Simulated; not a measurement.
# Cl6Ti2, a composed functional: a self-consistent calculation at fixed positions

Program: an electronic-structure code (development build), plane waves with its own PAW datasets. The cell is a known structure type with other elements put in, at an estimated volume. It was generated, and needn't be a real material.

## Input

Lengths are in Å, energies in eV and positions fractional. Keys for the starting density, mixing and convergence are left out.

```yaml
crystal:
  lattice:
    - [6.249436, 0.0, 0.0]
    - [-3.124718, 5.412173, 0.0]
    - [0.0, 0.0, 5.696913]
  atoms:
    - { symbol: Cl, position: [0.31705, 0.0, 0.25] }
    - { symbol: Cl, position: [0.31705, 0.31705, 0.75] }
    - { symbol: Cl, position: [0.0, 0.31705, 0.25] }
    - { symbol: Cl, position: [0.68295, 0.0, 0.75] }
    - { symbol: Cl, position: [0.68295, 0.68295, 0.25] }
    - { symbol: Cl, position: [0.0, 0.68295, 0.75] }
    - { symbol: Ti, position: [0.0, 0.0, 0.0] }
    - { symbol: Ti, position: [0.0, 0.0, 0.5] }
kpoints:
  mp_grid: { grid: [2, 2, 2], shift: [0, 0, 0] }
magnetization:
  spin_polarized: false
scf:
  occupations: { method: fermi_dirac }
hamiltonian:
  pseudopotentials: { kind: paw }
  xc:
    exchange: hjs_pbesol
    correlation: pbesol
    exx: { coeff: 0.191, omega: 0.182 }
basis:
  ecutwfc: 420
```

## Result

The hybrid ran on the mesh above. Its free energy and density were then corrected to a 4×4×3 mesh, by adding the change that a PBEsol run showed between the two meshes.

- Free energy: -11364.9116 eV per cell, -1420.6140 eV per atom (its zero depends on the PAW datasets)
- Valence electrons: 66
- k-points at the start of the run: 4
- Spin: not polarised

Electrons near each atom are the smooth valence density's integral over a sphere (radii in Å: Cl 1.28, Ti 1.40). The spheres may overlap, only waves up to 11 Å⁻¹ are summed, and the values aren't ionic charges.

| Atom | Electrons |
|---|---|
| Cl 1 | 6.23 |
| Cl 2 | 6.23 |
| Cl 3 | 6.23 |
| Cl 4 | 6.23 |
| Cl 5 | 6.23 |
| Cl 6 | 6.23 |
| Ti 7 | 10.90 |
| Ti 8 | 10.90 |

Long-wave Fourier components of the smooth valence density, as its integral over the cell times exp(-iG·r), in electrons:

| h k l | d, Å | Re | Im |
|---|---|---|---|
| 0 1 0 | 5.412 | 21.7 | 0.00 |
| 1 0 0 | 5.412 | 21.7 | 0.00 |
| 1 -1 0 | 5.412 | 21.7 | 0.00 |
| 1 1 0 | 3.125 | 4.05 | 0.00 |
| 1 -2 0 | 3.125 | 4.05 | 0.00 |
| 2 -1 0 | 3.125 | 4.05 | 0.00 |
| 0 0 2 | 2.849 | -5.98 | 0.00 |
| 1 1 1 | 2.740 | -15.5 | 0.00 |
| 1 1 -1 | 2.740 | 15.5 | 0.00 |
| 1 -2 1 | 2.740 | -15.5 | 0.00 |
| 1 -2 -1 | 2.740 | 15.5 | 0.00 |
| 2 -1 1 | 2.740 | 15.5 | 0.00 |
| 2 -1 -1 | 2.740 | -15.5 | 0.00 |
| 0 2 0 | 2.706 | 11.1 | 0.00 |

This state isn't known to be the ground state.
